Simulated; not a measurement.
# Ag2O4Ga2, a composed functional: a self-consistent calculation at fixed positions

Program: an electronic-structure code (development build), plane waves with its own PAW datasets. The cell is a known structure type with other elements put in, at an estimated volume. It was generated, and needn't be a real material.

## Input

Lengths are in Å, energies in eV and positions fractional. Keys for the starting density, mixing and convergence are left out.

```yaml
crystal:
  lattice:
    - [1.599052, 2.769637, 0.0]
    - [-1.599052, 2.769637, 0.0]
    - [0.0, 0.0, 12.151841]
  atoms:
    - { symbol: Ag, position: [0.3333, 0.3334, 0.25] }
    - { symbol: Ag, position: [0.6666, 0.6667, 0.75] }
    - { symbol: O, position: [0.3333, 0.3334, 0.0882] }
    - { symbol: O, position: [0.6666, 0.6667, 0.5882] }
    - { symbol: O, position: [0.3333, 0.3334, 0.4118] }
    - { symbol: O, position: [0.6667, 0.6667, 0.9118] }
    - { symbol: Ga, position: [0.0, 0.0, 0.0] }
    - { symbol: Ga, position: [0.0, 0.0, 0.5] }
kpoints:
  mp_grid: { grid: [6, 6, 2], shift: [0.0, 0.0, 0.5] }
magnetization:
  spin_polarized: false
scf:
  occupations: { method: fermi_dirac, width: 0.0566 }
  lower_state_search: "off"
hamiltonian:
  pseudopotentials: { kind: paw }
  xc: { exchange: r2scan, correlation: pbe }
basis:
  ecutwfc: 500
```

## Result

- Free energy: -25060.3633 eV per cell, -3132.5454 eV per atom (its zero depends on the PAW datasets)
- Energy extrapolated to zero smearing: -25060.3631 eV per cell
- Valence electrons: 88
- k-points at the start of the run: 36
- Spin: not polarised

Electrons near each atom are the smooth valence density's integral over a sphere (radii in Å: Ag 1.40, O 0.95, Ga 1.40). The spheres may overlap, only waves up to 11 Å⁻¹ are summed, and the values aren't ionic charges.

| Atom | Electrons |
|---|---|
| Ag 1 | 18.30 |
| Ag 2 | 18.30 |
| O 3 | 5.72 |
| O 4 | 5.72 |
| O 5 | 5.72 |
| O 6 | 5.72 |
| Ga 7 | 12.03 |
| Ga 8 | 12.03 |

Long-wave Fourier components of the smooth valence density, as the integral over the cell of the density times exp(-iG·r), in electrons:

| h k l | d, Å | Re | Im |
|---|---|---|---|
| 0 0 2 | 6.076 | -0.91 | 0.00 |
| 0 0 4 | 3.038 | 32.9 | 0.00 |
| 0 1 0 | 2.770 | -3.22 | 0.01 |
| 1 0 0 | 2.770 | -3.22 | -0.01 |
| 1 1 0 | 2.770 | -3.21 | 0.00 |
| 0 1 1 | 2.700 | -27.7 | 0.01 |
| 0 1 -1 | 2.700 | 27.7 | -0.01 |
| 1 0 1 | 2.700 | -27.7 | -0.01 |
| 1 0 -1 | 2.700 | 27.7 | 0.01 |
| 1 1 1 | 2.700 | 27.7 | 0.00 |
| 1 1 -1 | 2.700 | -27.7 | 0.00 |
| 0 1 2 | 2.520 | 23.7 | 0.00 |
| 0 1 -2 | 2.520 | 23.7 | 0.00 |
| 1 0 2 | 2.520 | 23.7 | 0.00 |

This state isn't known to be the ground state.
